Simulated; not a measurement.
# Be2Lu2Sb2, r2SCAN: a self-consistent calculation at fixed positions

Program: an electronic-structure code (development build), plane waves with its own PAW datasets. The cell is a known structure type with other elements put in, then strained and with its atoms displaced. It was generated, and needn't be a real material.

## Input

Lengths are in Å, energies in eV and positions fractional. Keys for the starting density, mixing and convergence are left out.

```yaml
crystal:
  lattice:
    - [4.574535, -0.070584, -0.006494]
    - [-2.348395, 4.015761, 0.000844]
    - [-0.010535, -0.004501, 7.407816]
  atoms:
    - { symbol: Be, position: [0.344418, 0.668681, 0.992074] }
    - { symbol: Be, position: [0.651731, 0.336083, 0.516828] }
    - { symbol: Lu, position: [0.98714, 0.998815, 0.15902] }
    - { symbol: Lu, position: [0.988935, 0.995726, 0.666294] }
    - { symbol: Sb, position: [0.341999, 0.661207, 0.372716] }
    - { symbol: Sb, position: [0.667329, 0.360198, 0.901238] }
kpoints:
  mp_grid: { grid: [5, 5, 3], shift: [0.5, 0.0, 0.5] }
magnetization:
  spin_polarized: false
scf:
  occupations: { method: cold, width: 0.0137 }
  lower_state_search: "off"
hamiltonian:
  pseudopotentials: { kind: paw }
  xc: r2scan
basis:
  ecutwfc: 500
```

## Result

- Free energy: -42672.6113 eV per cell, -7112.1019 eV per atom (its zero depends on the PAW datasets)
- Energy extrapolated to zero smearing: -42672.6112 eV per cell
- Valence electrons: 84
- k-points at the start of the run: 38
- Spin: not polarised

Electrons near each atom are the smooth valence density's integral over a sphere (radii in Å: Be 1.31, Lu 1.40, Sb 1.40). The spheres may overlap, only waves up to 11 Å⁻¹ are summed, and the values aren't ionic charges.

| Atom | Electrons |
|---|---|
| Be 1 | 1.60 |
| Be 2 | 1.54 |
| Lu 3 | 22.86 |
| Lu 4 | 22.81 |
| Sb 5 | 13.15 |
| Sb 6 | 13.19 |

Long-wave Fourier components of the smooth valence density, as its integral over the cell times exp(-iG·r), in electrons:

| h k l | d, Å | Re | Im |
|---|---|---|---|
| 0 0 1 | 7.408 | 2.50 | -1.03 |
| 1 -1 0 | 4.019 | 30.3 | 1.98 |
| 0 1 0 | 3.979 | 25.7 | 1.57 |
| 1 0 0 | 3.913 | 26.7 | 3.27 |
| 0 0 2 | 3.704 | -12.6 | -14.0 |
| 1 -1 -1 | 3.535 | -11.8 | -13.7 |
| 1 -1 1 | 3.530 | 13.3 | -10.9 |
| 0 1 -1 | 3.507 | -11.1 | -11.5 |
| 0 1 1 | 3.503 | 9.57 | -10.6 |
| 1 0 -1 | 3.465 | 11.4 | 10.4 |
| 1 0 1 | 3.456 | -10.4 | 13.2 |
| 1 -1 -2 | 2.726 | -17.2 | 31.2 |
| 1 -1 2 | 2.721 | -14.4 | -38.2 |
| 0 1 -2 | 2.713 | -15.9 | 35.2 |

This state isn't known to be the ground state.
